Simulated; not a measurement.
# F8Cs2As2, r2SCAN with spin-orbit coupling: a self-consistent calculation at fixed positions

Program: an electronic-structure code (development build), plane waves with its own PAW datasets. The cell matches entry 7117910 of the Crystallography Open Database, at 1.023 times its volume per atom.

## Input

Lengths are in Å, energies in eV and positions fractional. Keys for the starting density, mixing and convergence are left out.

```yaml
crystal:
  lattice:
    - [6.645976, 0.0, 0.0]
    - [0.0, 4.90877, 0.0]
    - [-3.19397, 0.0, 7.93723]
  atoms:
    - { symbol: F, position: [0.5457, 0.956, 0.704] }
    - { symbol: F, position: [0.4543, 0.456, 0.296] }
    - { symbol: Cs, position: [0.09711, 0.7934, 0.78213] }
    - { symbol: Cs, position: [0.90289, 0.2934, 0.21787] }
    - { symbol: F, position: [0.494, 0.3642, 0.8738] }
    - { symbol: F, position: [0.506, 0.8642, 0.1262] }
    - { symbol: As, position: [0.54168, 0.2912, 0.68915] }
    - { symbol: As, position: [0.45832, 0.7912, 0.31085] }
    - { symbol: F, position: [0.8398, 0.315, 0.8337] }
    - { symbol: F, position: [0.1602, 0.815, 0.1663] }
    - { symbol: F, position: [0.2339, 0.283, 0.5867] }
    - { symbol: F, position: [0.7661, 0.783, 0.4133] }
kpoints:
  mp_grid: { grid: [3, 4, 3], shift: [0.5, 0.0, 0.0] }
magnetization:
  noncollinear: true
  spin_orbit: true
scf:
  occupations: { method: cold, width: 0.1097 }
hamiltonian:
  pseudopotentials: { kind: paw_fr }
  xc: r2scan
basis:
  ecutwfc: 500
```

## Result

- Free energy: -27554.3139 eV per cell, -2296.1928 eV per atom (its zero depends on the PAW datasets)
- Energy extrapolated to zero smearing: -27554.3139 eV per cell
- Valence electrons: 104
- k-points at the start of the run: 15
- Spin: spinor wavefunctions, with every site's spin moment under 0.01 μB

Electrons near each atom are the smooth valence density's integral over a sphere (radii in Å: F 0.96, Cs 1.40, As 1.40). The spheres may overlap, only waves up to 11 Å⁻¹ are summed, and the values aren't ionic charges.

| Atom | Electrons |
|---|---|
| F 1 | 6.85 |
| F 2 | 6.85 |
| Cs 3 | 6.68 |
| Cs 4 | 6.68 |
| F 5 | 6.78 |
| F 6 | 6.78 |
| As 7 | 15.62 |
| As 8 | 15.62 |
| F 9 | 6.75 |
| F 10 | 6.75 |
| F 11 | 6.74 |
| F 12 | 6.74 |

Long-wave Fourier components of the smooth valence density, as the integral over the cell of the density times exp(-iG·r), in electrons:

| h k l | d, Å | Re | Im |
|---|---|---|---|
| 0 0 1 | 7.937 | -6.50 | 0.00 |
| 1 0 0 | 6.165 | -31.9 | 0.00 |
| 1 0 -1 | 6.095 | 13.4 | 0.00 |
| 0 1 1 | 4.175 | 31.2 | -3.14 |
| 0 1 -1 | 4.175 | -31.2 | 3.14 |
| 1 0 1 | 4.173 | 1.24 | 0.00 |
| 1 0 -2 | 4.107 | 27.4 | 0.00 |
| 0 0 2 | 3.969 | -35.5 | 0.00 |
| 1 1 0 | 3.840 | 6.81 | -0.98 |
| 1 -1 0 | 3.840 | -6.81 | -0.98 |
| 1 1 -1 | 3.823 | 37.6 | -4.40 |
| 1 -1 -1 | 3.823 | -37.6 | -4.40 |
| 2 0 -1 | 3.322 | -7.66 | 0.00 |
| 1 1 1 | 3.179 | -7.77 | -4.85 |

This state isn't known to be the ground state.
